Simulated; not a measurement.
# Ho2, PBE: a self-consistent calculation at fixed positions

Program: an electronic-structure code (development build), plane waves with its own PAW datasets. The cell is a known structure type with other elements put in, at an estimated volume. It was generated, and needn't be a real material.

## Input

Lengths are in Å, energies in eV and positions fractional. Keys for the starting density, mixing and convergence are left out.

```yaml
crystal:
  lattice:
    - [1.804065, 3.124727, 0.0]
    - [-1.804065, 3.124727, 0.0]
    - [0.0, 0.0, 5.665503]
  atoms:
    - { symbol: Ho, position: [0.33333, 0.33334, 0.25] }
    - { symbol: Ho, position: [0.66666, 0.66667, 0.75] }
kpoints:
  mp_grid: { grid: [6, 6, 3], shift: [0.0, 0.0, 0.0] }
magnetization:
  spin_polarized: false
scf:
  occupations: { method: methfessel_paxton, width: 0.2039 }
  lower_state_search: "off"
hamiltonian:
  pseudopotentials: { kind: paw }
  xc: pbe
basis:
  ecutwfc: 420
```

## Result

- Free energy: -22633.3069 eV per cell, -11316.6535 eV per atom (its zero depends on the PAW datasets)
- Energy extrapolated to zero smearing: -22633.2325 eV per cell
- Valence electrons: 42
- k-points at the start of the run: 14
- Spin: not polarised

Electrons near each atom are the smooth valence density's integral over a sphere (radii in Å: Ho 1.40). The spheres may overlap, only waves up to 11 Å⁻¹ are summed, and the values aren't ionic charges.

| Atom | Electrons |
|---|---|
| Ho 1 | 18.97 |
| Ho 2 | 18.97 |

Long-wave Fourier components of the smooth valence density, as its integral over the cell times exp(-iG·r), in electrons:

| h k l | d, Å | Re | Im |
|---|---|---|---|
| 0 1 0 | 3.125 | -13.9 | 0.00 |
| 1 0 0 | 3.125 | -13.9 | 0.00 |
| 1 1 0 | 3.125 | -13.9 | 0.00 |
| 0 0 2 | 2.833 | -26.0 | 0.00 |
| 0 1 1 | 2.736 | -22.0 | 0.00 |
| 0 1 -1 | 2.736 | 22.0 | 0.00 |
| 1 0 1 | 2.736 | -22.0 | 0.00 |
| 1 0 -1 | 2.736 | 22.0 | 0.00 |
| 1 1 1 | 2.736 | 22.0 | 0.00 |
| 1 1 -1 | 2.736 | -22.0 | 0.00 |
| 0 1 2 | 2.099 | 10.1 | 0.00 |
| 0 1 -2 | 2.099 | 10.1 | 0.00 |
| 1 0 2 | 2.099 | 10.1 | 0.00 |
| 1 0 -2 | 2.099 | 10.1 | 0.00 |

This state isn't known to be the ground state.
